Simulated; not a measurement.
# Pb2F2Sb2VZn3, r2SCAN +U: a self-consistent calculation at fixed positions

Program: an electronic-structure code (development build), plane waves with its own PAW datasets. The cell is a stack of two films. It was generated, and needn't be a real material.

## Input

Lengths are in Å, energies in eV and positions fractional. Keys for the starting density, mixing and convergence are left out.

```yaml
crystal:
  lattice:
    - [3.935848, 0.005172, 0.003534]
    - [-0.005172, -3.94749, 0.011699]
    - [0.010893, -0.036062, 12.123546]
  atoms:
    - { symbol: Pb, position: [0.21485, 0.460094, 0.446106] }
    - { symbol: Pb, position: [0.724046, 0.01064, 0.184059] }
    - { symbol: F, position: [0.201965, 0.991701, 0.321023] }
    - { symbol: F, position: [0.733923, 0.495358, 0.316749] }
    - { symbol: Sb, position: [0.234811, 0.491568, 0.102952] }
    - { symbol: Sb, position: [0.707325, 0.976629, 0.54918] }
    - { symbol: V, position: [0.181546, 0.639435, 0.734069], spin: 2.0 }
    - { symbol: Zn, position: [0.162932, 0.118643, 0.884037] }
    - { symbol: Zn, position: [0.661108, 0.105144, 0.743513] }
    - { symbol: Zn, position: [0.675937, 0.560089, 0.898353] }
  symmetry: { detect: false, time_reversal: true }
kpoints:
  mp_grid: { grid: [5, 5, 2], shift: [0.0, 0.0, 0.0] }
magnetization:
  spin_polarized: true
scf:
  occupations: { method: gaussian, width: 0.0316 }
  lower_state_search: "off"
hamiltonian:
  pseudopotentials: { kind: paw }
  xc: r2scan
  hubbard:
    projectors: all-electron-ortho-atomic
    sites: [{ species: V, l: d, u_eff: 2.58 }]
basis:
  ecutwfc: 500
```

## Result

- Free energy: -51350.4804 eV per cell, -5135.0480 eV per atom (its zero depends on the PAW datasets)
- Energy extrapolated to zero smearing: -51350.4792 eV per cell
- Valence electrons: 121
- k-points at the start of the run: 26
- Spin: collinear
- Total spin moment of the cell: about 3.4 μB

Electrons near each atom are the smooth valence density's integral over a sphere (radii in Å: Pb 1.40, F 0.96, Sb 1.40, V 1.40, Zn 1.40). The spheres may overlap, only waves up to 11 Å⁻¹ are summed, and the values aren't ionic charges. The spin moments are the program's own, from other spheres that don't overlap.

| Atom | Electrons | Spin moment, μB |
|---|---|---|
| Pb 1 | 11.96 | 0.00 |
| Pb 2 | 11.98 | 0.00 |
| F 3 | 6.72 | 0.00 |
| F 4 | 6.72 | 0.00 |
| Sb 5 | 13.17 | 0.01 |
| Sb 6 | 13.25 | -0.02 |
| V 7 | 11.88 | 2.81 |
| Zn 8 | 11.33 | 0.01 |
| Zn 9 | 11.59 | 0.01 |
| Zn 10 | 11.23 | 0.00 |

Eigenvalues of the Hubbard occupation matrices (spin up; spin down):

- V 7 3d: 0.20 0.71 0.91 0.92 0.96; 0.04 0.05 0.06 0.07 0.10

Long-wave Fourier components of the smooth valence density, as its integral over the cell times exp(-iG·r), in electrons:

| h k l | d, Å | Re | Im |
|---|---|---|---|
| 0 0 1 | 12.123 | 1.10 | 5.41 |
| 0 0 2 | 6.062 | -11.0 | 6.90 |
| 0 0 3 | 4.041 | -17.6 | -5.34 |
| 0 1 0 | 3.947 | -0.35 | -3.10 |
| 1 0 0 | 3.936 | -0.40 | -0.40 |
| 0 1 1 | 3.760 | -9.33 | 2.33 |
| 0 1 -1 | 3.747 | -6.66 | -7.47 |
| 1 0 1 | 3.745 | -2.24 | -6.73 |
| 1 0 -1 | 3.741 | 3.26 | -2.57 |
| 0 1 2 | 3.317 | -4.64 | -9.38 |
| 1 0 2 | 3.304 | 6.38 | -1.23 |
| 0 1 -2 | 3.299 | -14.2 | 6.68 |
| 1 0 -2 | 3.298 | -5.95 | -9.25 |
| 0 0 4 | 3.031 | -4.68 | 1.84 |

This state isn't known to be the ground state.
